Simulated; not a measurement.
# FeO3Bi, PBE0: a self-consistent calculation at fixed positions

Program: an electronic-structure code (development build), plane waves with its own PAW datasets. The cell matches entry 1531017 of the Crystallography Open Database, at 0.988 times its volume per atom.

## Input

Lengths are in Å, energies in eV and positions fractional. Keys for the starting density, mixing and convergence are left out.

```yaml
crystal:
  lattice:
    - [3.93618015, 0.0, 0.0]
    - [0.02747956, 3.93608055, 0.0]
    - [0.02747956, 0.02729032, 3.93599091]
  atoms:
    - { symbol: Fe, position: [0.5, 0.5, 0.5], spin: 4.0 }
    - { symbol: O, position: [0.0, 0.5, 0.5] }
    - { symbol: O, position: [0.5, 0.0, 0.5] }
    - { symbol: O, position: [0.5, 0.5, 0.0] }
    - { symbol: Bi, position: [0.0, 0.0, 0.0] }
kpoints:
  mp_grid: { grid: [2, 2, 2], shift: [0, 0, 0] }
magnetization:
  spin_polarized: true
scf:
  occupations: { method: gaussian, width: 0.0194 }
hamiltonian:
  pseudopotentials: { kind: paw }
  xc: pbe0
basis:
  ecutwfc: 420
```

## Result

The hybrid ran on the mesh above. Its free energy and density were then corrected to a 5×5×5 mesh, by adding the change that a PBE run showed between the two meshes.

- Free energy: -18575.8943 eV per cell, -3715.1789 eV per atom (its zero depends on the PAW datasets)
- Valence electrons: 49
- Spin: collinear
- Total spin moment of the cell: about 3.3 μB

Electrons near each atom are the smooth valence density's integral over a sphere (radii in Å: Fe 1.40, O 0.95, Bi 1.40). The spheres may overlap, only waves up to 11 Å⁻¹ are summed, and the values aren't ionic charges. The spin moments are the program's own, from other spheres that don't overlap.

| Atom | Electrons | Spin moment, μB |
|---|---|---|
| Fe 1 | 16.19 | 3.66 |
| O 2 | 5.66 | 0.06 |
| O 3 | 5.67 | 0.04 |
| O 4 | 5.66 | 0.06 |
| Bi 5 | 12.34 | -0.14 |

Long-wave Fourier components of the smooth valence density, as its integral over the cell times exp(-iG·r), in electrons:

| h k l | d, Å | Re | Im |
|---|---|---|---|
| 0 0 1 | 3.936 | -7.97 | 0.00 |
| 0 1 0 | 3.936 | -7.98 | 0.00 |
| 1 0 0 | 3.936 | -7.96 | 0.00 |
| 0 1 1 | 2.793 | 13.6 | 0.00 |
| 1 0 1 | 2.793 | 13.6 | 0.00 |
| 1 1 0 | 2.793 | 13.6 | 0.00 |
| 0 1 -1 | 2.774 | 13.5 | 0.00 |
| 1 0 -1 | 2.774 | 13.5 | 0.00 |
| 1 -1 0 | 2.774 | 13.5 | 0.00 |
| 1 1 1 | 2.288 | 6.91 | 0.00 |
| 1 -1 1 | 2.267 | 6.79 | 0.00 |
| 1 1 -1 | 2.267 | 6.79 | 0.00 |
| 1 -1 -1 | 2.267 | 6.79 | 0.00 |
| 0 0 2 | 1.968 | 21.3 | 0.00 |

This state isn't known to be the ground state. A hybrid can settle in a wrong state on a partly filled d or f shell, so these values are doubtful.
